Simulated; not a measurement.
# Ba3Cr2O8, r2SCAN: a self-consistent calculation at fixed positions

Program: an electronic-structure code (development build), plane waves with its own PAW datasets. The cell matches entry 2002216 of the Crystallography Open Database, at 1.021 times its volume per atom.

## Input

Lengths are in Å, energies in eV and positions fractional. Keys for the starting density, mixing and convergence are left out.

```yaml
crystal:
  lattice:
    - [2.89890653, 1.6736817, 7.17987191]
    - [-2.89890653, 1.6736817, 7.17987191]
    - [0.0, -3.34737346, 7.17987191]
  atoms:
    - { symbol: Ba, position: [0.0, 0.0, 0.0] }
    - { symbol: Ba, position: [0.2053, 0.2053, 0.2053] }
    - { symbol: Ba, position: [0.7947, 0.7947, 0.7947] }
    - { symbol: Cr, position: [0.408, 0.408, 0.408] }
    - { symbol: Cr, position: [0.592, 0.592, 0.592] }
    - { symbol: O, position: [0.327, 0.327, 0.327] }
    - { symbol: O, position: [0.673, 0.673, 0.673] }
    - { symbol: O, position: [0.738, 0.218, 0.738] }
    - { symbol: O, position: [0.738, 0.738, 0.218] }
    - { symbol: O, position: [0.218, 0.738, 0.738] }
    - { symbol: O, position: [0.262, 0.782, 0.262] }
    - { symbol: O, position: [0.782, 0.262, 0.262] }
    - { symbol: O, position: [0.262, 0.262, 0.782] }
kpoints:
  mp_grid: { grid: [4, 4, 4], shift: [0.0, 0.0, 0.0] }
magnetization:
  spin_polarized: false
scf:
  occupations: { method: fermi_dirac, width: 0.1477 }
  lower_state_search: "off"
hamiltonian:
  pseudopotentials: { kind: paw }
  xc: r2scan
basis:
  ecutwfc: 500
```

## Result

- Free energy: -29219.7818 eV per cell, -2247.6755 eV per atom (its zero depends on the PAW datasets)
- Energy extrapolated to zero smearing: -29219.4695 eV per cell
- Valence electrons: 106
- k-points at the start of the run: 13
- Spin: not polarised

Electrons near each atom are the smooth valence density's integral over a sphere (radii in Å: Ba 1.40, Cr 1.40, O 0.95). The spheres may overlap, only waves up to 11 Å⁻¹ are summed, and the values aren't ionic charges.

| Atom | Electrons |
|---|---|
| Ba 1 | 7.36 |
| Ba 2 | 7.37 |
| Ba 3 | 7.37 |
| Cr 4 | 14.75 |
| Cr 5 | 14.75 |
| O 6 | 5.63 |
| O 7 | 5.63 |
| O 8 | 5.63 |
| O 9 | 5.63 |
| O 10 | 5.63 |
| O 11 | 5.63 |
| O 12 | 5.63 |
| O 13 | 5.63 |

Long-wave Fourier components of the smooth valence density, as its integral over the cell times exp(-iG·r), in electrons:

| h k l | d, Å | Re | Im |
|---|---|---|---|
| 1 1 1 | 7.180 | -0.30 | 0.00 |
| 0 0 1 | 4.890 | -14.0 | 0.00 |
| 0 1 0 | 4.890 | -14.0 | 0.00 |
| 1 0 0 | 4.890 | -14.0 | 0.00 |
| 1 1 0 | 4.551 | 8.99 | 0.00 |
| 0 1 1 | 4.551 | 8.99 | 0.00 |
| 1 0 1 | 4.551 | 8.99 | 0.00 |
| 1 1 2 | 3.672 | -18.4 | 0.00 |
| 1 2 1 | 3.672 | -18.4 | 0.00 |
| 2 1 1 | 3.672 | -18.4 | 0.00 |
| 2 2 2 | 3.590 | -26.8 | 0.00 |
| 2 2 1 | 3.269 | 17.7 | 0.00 |
| 1 2 2 | 3.269 | 17.7 | 0.00 |
| 2 1 2 | 3.269 | 17.7 | 0.00 |

This state isn't known to be the ground state.
